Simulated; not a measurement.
# Nb2N2, r2SCAN: a self-consistent calculation at fixed positions

Program: an electronic-structure code (development build), plane waves with its own PAW datasets. The cell is a known structure type with other elements put in, at an estimated volume. It was generated, and needn't be a real material.

## Input

Lengths are in Å, energies in eV and positions fractional. Keys for the starting density, mixing and convergence are left out.

```yaml
crystal:
  lattice:
    - [2.19294641, 2.19294641, 0.0]
    - [-2.19294641, 2.19294641, 0.0]
    - [0.0, 0.0, 4.38589281]
  atoms:
    - { symbol: Nb, position: [0.0, 0.0, 0.0], spin: 2.0 }
    - { symbol: Nb, position: [0.5, 0.5, 0.5], spin: 2.0 }
    - { symbol: "N", position: [0.0, 0.0, 0.5] }
    - { symbol: "N", position: [0.5, 0.5, 0.0] }
kpoints:
  mp_grid: { grid: [6, 6, 4], shift: [0.5, 0.5, 0.0] }
magnetization:
  spin_polarized: true
scf:
  occupations: { method: fermi_dirac }
hamiltonian:
  pseudopotentials: { kind: paw }
  xc: r2scan
basis:
  ecutwfc: 500
```

## Result

- Free energy: -9901.3007 eV per cell, -2475.3252 eV per atom (its zero depends on the PAW datasets)
- Energy extrapolated to zero smearing: -9901.2597 eV per cell
- Valence electrons: 36
- k-points at the start of the run: 18
- Spin: collinear, with every site's spin moment under 0.01 μB

Electrons near each atom are the smooth valence density's integral over a sphere (radii in Å: Nb 1.40, N 1.02). The spheres may overlap, only waves up to 11 Å⁻¹ are summed, and the values aren't ionic charges.

| Atom | Electrons |
|---|---|
| Nb 1 | 11.76 |
| Nb 2 | 11.76 |
| N 3 | 5.14 |
| N 4 | 5.14 |

Long-wave Fourier components of the smooth valence density, as its integral over the cell times exp(-iG·r), in electrons:

| h k l | d, Å | Re | Im |
|---|---|---|---|
| 0 1 1 | 2.532 | 5.10 | 0.00 |
| 0 1 -1 | 2.532 | 5.10 | 0.00 |
| 1 0 1 | 2.532 | 5.10 | 0.00 |
| 1 0 -1 | 2.532 | 5.10 | 0.00 |
| 1 1 0 | 2.193 | 13.6 | 0.00 |
| 1 -1 0 | 2.193 | 13.6 | 0.00 |
| 0 0 2 | 2.193 | 13.7 | 0.00 |
| 0 2 0 | 1.551 | 6.28 | 0.00 |
| 2 0 0 | 1.551 | 6.28 | 0.00 |
| 1 1 2 | 1.551 | 6.26 | 0.00 |
| 1 1 -2 | 1.551 | 6.26 | 0.00 |
| 1 -1 2 | 1.551 | 6.26 | 0.00 |
| 1 -1 -2 | 1.551 | 6.26 | 0.00 |
| 1 2 1 | 1.322 | 0.82 | 0.00 |

This state isn't known to be the ground state.
